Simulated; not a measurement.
# AlBr4O4K2, PBE: a self-consistent calculation at fixed positions

Program: an electronic-structure code (development build), plane waves with its own PAW datasets. The cell is disordered. It was generated, and needn't be a real material.

## Input

Lengths are in Å, energies in eV and positions fractional. Keys for the starting density, mixing and convergence are left out.

```yaml
crystal:
  lattice:
    - [6.404925, -0.977473, 1.15815]
    - [1.468581, 5.550453, 0.174827]
    - [1.626947, -0.205407, 8.440497]
  atoms:
    - { symbol: Al, position: [0.835078, 0.190045, 0.115532] }
    - { symbol: Br, position: [0.489025, 0.076438, 0.648515] }
    - { symbol: Br, position: [0.717443, 0.627258, 0.785121] }
    - { symbol: Br, position: [0.876323, 0.120126, 0.7499] }
    - { symbol: Br, position: [0.546836, 0.599267, 0.515398] }
    - { symbol: O, position: [0.240317, 0.984924, 0.183241] }
    - { symbol: O, position: [0.290692, 0.949289, 0.444661] }
    - { symbol: O, position: [0.568414, 0.550745, 0.103643] }
    - { symbol: O, position: [0.592829, 0.924295, 0.036722] }
    - { symbol: K, position: [0.147691, 0.670141, 0.922693] }
    - { symbol: K, position: [0.118213, 0.472545, 0.393602] }
kpoints:
  mp_grid: { grid: [3, 3, 3], shift: [0.0, 0.5, 0.5] }
magnetization:
  spin_polarized: false
scf:
  occupations: { method: fermi_dirac }
  lower_state_search: "off"
hamiltonian:
  pseudopotentials: { kind: paw }
  xc: pbe
basis:
  ecutwfc: 420
```

## Result

- Free energy: -17001.7144 eV per cell, -1545.6104 eV per atom (its zero depends on the PAW datasets)
- Energy extrapolated to zero smearing: -17001.5132 eV per cell
- Valence electrons: 73
- k-points at the start of the run: 14
- Spin: not polarised

Electrons near each atom are the smooth valence density's integral over a sphere (radii in Å: Al 1.40, Br 1.40, O 0.95, K 1.40). The spheres may overlap, only waves up to 11 Å⁻¹ are summed, and the values aren't ionic charges.

| Atom | Electrons |
|---|---|
| Al 1 | 1.44 |
| Br 2 | 5.85 |
| Br 3 | 5.84 |
| Br 4 | 5.89 |
| Br 5 | 5.86 |
| O 6 | 5.17 |
| O 7 | 5.18 |
| O 8 | 5.23 |
| O 9 | 5.17 |
| K 10 | 7.79 |
| K 11 | 7.78 |

Long-wave Fourier components of the smooth valence density, as its integral over the cell times exp(-iG·r), in electrons:

| h k l | d, Å | Re | Im |
|---|---|---|---|
| 0 0 1 | 8.019 | 1.09 | 2.88 |
| 1 0 0 | 6.110 | -8.28 | -4.46 |
| 1 0 1 | 6.002 | -11.8 | 7.74 |
| 0 1 0 | 5.708 | 1.14 | 10.9 |
| 0 1 1 | 4.687 | 1.12 | 7.79 |
| 0 1 -1 | 4.614 | 1.40 | 5.74 |
| 1 1 0 | 4.390 | -1.15 | -9.75 |
| 1 1 1 | 4.379 | -2.05 | 5.34 |
| 1 0 -1 | 4.192 | 11.4 | 5.56 |
| 1 0 2 | 4.088 | 1.95 | 10.4 |
| 0 0 2 | 4.010 | 6.26 | -0.55 |
| 1 -1 0 | 3.982 | -6.56 | 0.33 |
| 1 -1 1 | 3.929 | -1.61 | 0.61 |
| 1 1 -1 | 3.477 | 10.4 | 2.76 |

This state isn't known to be the ground state.
